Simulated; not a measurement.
# Hg4Zn4Br4S4, a composed functional: a self-consistent calculation at fixed positions

Program: an electronic-structure code (development build), plane waves with its own PAW datasets. The cell is a known structure type with other elements put in, at an estimated volume, with no exact symmetry. It was generated, and needn't be a real material.

## Input

Lengths are in Å, energies in eV and positions fractional. Keys for the starting density, mixing and convergence are left out.

```yaml
crystal:
  lattice:
    - [9.11306055, 0.02758851, -0.0257727]
    - [4.52839286, -9.19787851, -0.04328286]
    - [0.01319609, -0.0152597, -4.66813902]
  atoms:
    - { symbol: Hg, position: [0.731678, 0.999574, 0.474981] }
    - { symbol: Hg, position: [0.275815, 0.003505, 0.504302] }
    - { symbol: Hg, position: [0.867899, 0.293596, 0.505938] }
    - { symbol: Hg, position: [0.121457, 0.73301, 0.475472] }
    - { symbol: Zn, position: [0.605366, 0.283026, 0.050157] }
    - { symbol: Zn, position: [0.42456, 0.715664, 0.019031] }
    - { symbol: Zn, position: [0.882865, 0.706628, 0.967086] }
    - { symbol: Zn, position: [0.126655, 0.294212, 0.011757] }
    - { symbol: Br, position: [0.769163, 0.497862, 0.012273] }
    - { symbol: Br, position: [0.273789, 0.483721, 0.0026] }
    - { symbol: Br, position: [0.529638, 0.983261, 0.97697] }
    - { symbol: Br, position: [0.98714, 0.004478, 0.005285] }
    - { symbol: S, position: [0.598849, 0.243818, 0.464528] }
    - { symbol: S, position: [0.39293, 0.742133, 0.488408] }
    - { symbol: S, position: [0.860909, 0.752256, 0.502214] }
    - { symbol: S, position: [0.104437, 0.265635, 0.532164] }
kpoints:
  mp_grid: { grid: [3, 2, 4], shift: [0.5, 0.5, 0.0] }
magnetization:
  spin_polarized: false
scf:
  occupations: { method: fermi_dirac }
  lower_state_search: "off"
hamiltonian:
  pseudopotentials: { kind: paw }
  xc: { exchange: { pbe: 0.71, slater: 0.29 }, correlation: vwn5 }
basis:
  ecutwfc: 420
```

## Result

- Free energy: -83237.2749 eV per cell, -5202.3297 eV per atom (its zero depends on the PAW datasets)
- Energy extrapolated to zero smearing: -83237.1589 eV per cell
- Valence electrons: 180
- k-points at the start of the run: 12
- Spin: not polarised

Electrons near each atom are the smooth valence density's integral over a sphere (radii in Å: Hg 1.40, Zn 1.40, Br 1.40, S 1.32). The spheres may overlap, only waves up to 11 Å⁻¹ are summed, and the values aren't ionic charges.

| Atom | Electrons |
|---|---|
| Hg 1 | 18.81 |
| Hg 2 | 18.62 |
| Hg 3 | 18.87 |
| Hg 4 | 18.63 |
| Zn 5 | 11.44 |
| Zn 6 | 11.16 |
| Zn 7 | 11.21 |
| Zn 8 | 11.16 |
| Br 9 | 6.08 |
| Br 10 | 6.05 |
| Br 11 | 6.08 |
| Br 12 | 6.07 |
| S 13 | 5.66 |
| S 14 | 5.43 |
| S 15 | 5.64 |
| S 16 | 5.84 |

Long-wave Fourier components of the smooth valence density, as its integral over the cell times exp(-iG·r), in electrons:

| h k l | d, Å | Re | Im |
|---|---|---|---|
| 0 1 0 | 9.211 | 19.1 | -0.01 |
| 1 0 0 | 8.188 | 17.2 | 4.53 |
| 1 1 0 | 8.148 | 10.3 | -0.72 |
| 1 -1 0 | 5.107 | -27.9 | 0.28 |
| 1 2 0 | 5.078 | -27.5 | 4.23 |
| 0 0 1 | 4.668 | -21.9 | -7.21 |
| 0 2 0 | 4.606 | -30.2 | 6.31 |
| 2 1 0 | 4.556 | -35.1 | 1.22 |
| 0 1 1 | 4.175 | -34.9 | -0.69 |
| 0 1 -1 | 4.153 | -32.0 | 0.44 |
| 2 0 0 | 4.094 | -18.8 | 1.40 |
| 2 2 0 | 4.074 | -32.0 | 3.31 |
| 1 1 1 | 4.064 | -9.81 | -6.26 |
| 1 0 1 | 4.059 | -17.1 | 4.74 |

This state isn't known to be the ground state.
